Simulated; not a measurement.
# Pb2Bi2Cl2O4, PBE: a self-consistent calculation at fixed positions

Program: an electronic-structure code (development build), plane waves with its own PAW datasets. The cell matches entry 9012425 of the Crystallography Open Database, at 1.029 times its volume per atom.

## Input

Lengths are in Å, energies in eV and positions fractional. Keys for the starting density, mixing and convergence are left out.

```yaml
crystal:
  lattice:
    - [-5.680481, 0.0, 0.0]
    - [0.0, -5.627986, 0.0]
    - [2.84024, 0.0, 6.271545]
  atoms:
    - { symbol: Pb, position: [0.385, 0.75, 0.77] }
    - { symbol: Pb, position: [0.615, 0.25, 0.23] }
    - { symbol: Bi, position: [0.09, 0.75, 0.18] }
    - { symbol: Bi, position: [0.91, 0.25, 0.82] }
    - { symbol: Cl, position: [0.75, 0.75, 0.5] }
    - { symbol: Cl, position: [0.25, 0.25, 0.5] }
    - { symbol: O, position: [0.75, 0.0, 0.0] }
    - { symbol: O, position: [0.25, 0.5, 0.0] }
    - { symbol: O, position: [0.25, 0.0, 0.0] }
    - { symbol: O, position: [0.75, 0.5, 0.0] }
kpoints:
  mp_grid: { grid: [4, 3, 3], shift: [0.0, 0.0, 0.0] }
magnetization:
  spin_polarized: false
scf:
  occupations: { method: fermi_dirac }
  lower_state_search: "off"
hamiltonian:
  pseudopotentials: { kind: paw }
  xc: pbe
total_charge: 2
basis:
  ecutwfc: 420
```

## Result

- Free energy: -53051.4307 eV per cell, -5305.1431 eV per atom (its zero depends on the PAW datasets)
- Energy extrapolated to zero smearing: -53051.3386 eV per cell
- Valence electrons: 94
- k-points at the start of the run: 14
- Spin: not polarised

Electrons near each atom are the smooth valence density's integral over a sphere (radii in Å: Pb 1.40, Bi 1.40, Cl 1.28, O 0.95). The spheres may overlap, only waves up to 11 Å⁻¹ are summed, and the values aren't ionic charges.

| Atom | Electrons |
|---|---|
| Pb 1 | 11.64 |
| Pb 2 | 11.64 |
| Bi 3 | 12.52 |
| Bi 4 | 12.52 |
| Cl 5 | 6.03 |
| Cl 6 | 6.03 |
| O 7 | 5.52 |
| O 8 | 5.52 |
| O 9 | 5.52 |
| O 10 | 5.52 |

Long-wave Fourier components of the smooth valence density, as its integral over the cell times exp(-iG·r), in electrons:

| h k l | d, Å | Re | Im |
|---|---|---|---|
| 0 0 1 | 6.271 | 24.1 | 0.00 |
| 1 0 0 | 5.175 | 3.16 | 0.00 |
| 1 0 -1 | 5.175 | 3.16 | 0.00 |
| 0 1 1 | 4.189 | -0.62 | 0.00 |
| 0 1 -1 | 4.189 | 0.62 | 0.00 |
| 1 1 0 | 3.809 | 13.1 | 0.00 |
| 1 1 -1 | 3.809 | -13.1 | 0.00 |
| 1 -1 0 | 3.809 | -13.1 | 0.00 |
| 1 -1 -1 | 3.809 | 13.1 | 0.00 |
| 1 0 1 | 3.367 | 7.04 | 0.00 |
| 1 0 -2 | 3.367 | 7.04 | 0.00 |
| 0 0 2 | 3.136 | 0.27 | 0.00 |
| 1 1 1 | 2.890 | 33.3 | 0.00 |
| 1 1 -2 | 2.890 | -33.3 | 0.00 |

This state isn't known to be the ground state.
